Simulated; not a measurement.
# VSnB2O6, PBE +U: a self-consistent calculation at fixed positions

Program: an electronic-structure code (development build), plane waves with its own PAW datasets. The cell is a known structure type with other elements put in, at an estimated volume. It was generated, and needn't be a real material.

## Input

Lengths are in Å, energies in eV and positions fractional. Keys for the starting density, mixing and convergence are left out.

```yaml
crystal:
  lattice:
    - [4.77596334, 0.0, 0.0]
    - [-2.38798167, 4.1361078, 0.0]
    - [0.0, -2.75740154, 5.12159825]
  atoms:
    - { symbol: V, position: [0.0, 0.0, 0.0], spin: 2.0 }
    - { symbol: Sn, position: [0.5, 0.0, 0.5] }
    - { symbol: B, position: [0.2444, 0.4888, 0.7332] }
    - { symbol: B, position: [0.7556, 0.5112, 0.2668] }
    - { symbol: O, position: [0.5253, 0.4751, 0.7359] }
    - { symbol: O, position: [0.2608, 0.7861, 0.7359] }
    - { symbol: O, position: [0.9498, 0.2106, 0.7359] }
    - { symbol: O, position: [0.4747, 0.5249, 0.2641] }
    - { symbol: O, position: [0.7392, 0.2139, 0.2641] }
    - { symbol: O, position: [0.0502, 0.7894, 0.2641] }
kpoints:
  mp_grid: { grid: [5, 5, 4], shift: [0.0, 0.0, 0.5] }
magnetization:
  spin_polarized: true
scf:
  occupations: { method: fermi_dirac }
  lower_state_search: "off"
hamiltonian:
  pseudopotentials: { kind: paw }
  xc: pbe
  hubbard:
    projectors: all-electron-ortho-atomic
    sites: [{ species: V, l: d, u_eff: 2.33 }]
basis:
  ecutwfc: 420
```

## Result

- Free energy: -12657.6661 eV per cell, -1265.7666 eV per atom (its zero depends on the PAW datasets)
- Energy extrapolated to zero smearing: -12657.6661 eV per cell
- Valence electrons: 69
- k-points at the start of the run: 50
- Spin: collinear
- Total spin moment of the cell: about 3.0 μB

Electrons near each atom are the smooth valence density's integral over a sphere (radii in Å: V 1.40, Sn 1.40, B 1.15, O 0.95). The spheres may overlap, only waves up to 11 Å⁻¹ are summed, and the values aren't ionic charges. The spin moments are the program's own, from other spheres that don't overlap.

| Atom | Electrons | Spin moment, μB |
|---|---|---|
| V 1 | 11.93 | 2.35 |
| Sn 2 | 12.74 | 0.00 |
| B 3 | 5.34 | 0.00 |
| B 4 | 5.34 | 0.00 |
| O 5 | 5.92 | 0.00 |
| O 6 | 5.92 | 0.00 |
| O 7 | 5.92 | 0.00 |
| O 8 | 5.92 | 0.00 |
| O 9 | 5.92 | 0.00 |
| O 10 | 5.92 | 0.00 |

Eigenvalues of the Hubbard occupation matrices (spin up; spin down):

- V 1 3d: 0.13 0.13 0.99 0.99 0.99; 0.02 0.02 0.03 0.10 0.10

Long-wave Fourier components of the smooth valence density, as its integral over the cell times exp(-iG·r), in electrons:

| h k l | d, Å | Re | Im |
|---|---|---|---|
| 0 0 1 | 5.122 | -3.57 | 0.00 |
| 0 1 -1 | 3.994 | -0.90 | 0.00 |
| 1 0 0 | 3.994 | -0.90 | 0.00 |
| 1 -1 0 | 3.994 | -0.90 | 0.00 |
| 0 1 0 | 3.642 | 10.4 | 0.00 |
| 1 0 -1 | 3.642 | 10.4 | 0.00 |
| 1 -1 1 | 3.642 | 10.4 | 0.00 |
| 1 0 1 | 2.815 | 22.3 | 0.00 |
| 1 -1 -1 | 2.815 | 22.3 | 0.00 |
| 0 1 -2 | 2.815 | 22.3 | 0.00 |
| 0 0 2 | 2.561 | -11.1 | 0.00 |
| 0 1 1 | 2.467 | 2.30 | 0.00 |
| 1 0 -2 | 2.467 | 2.30 | 0.00 |
| 1 -1 2 | 2.467 | 2.30 | 0.00 |

This state isn't known to be the ground state.
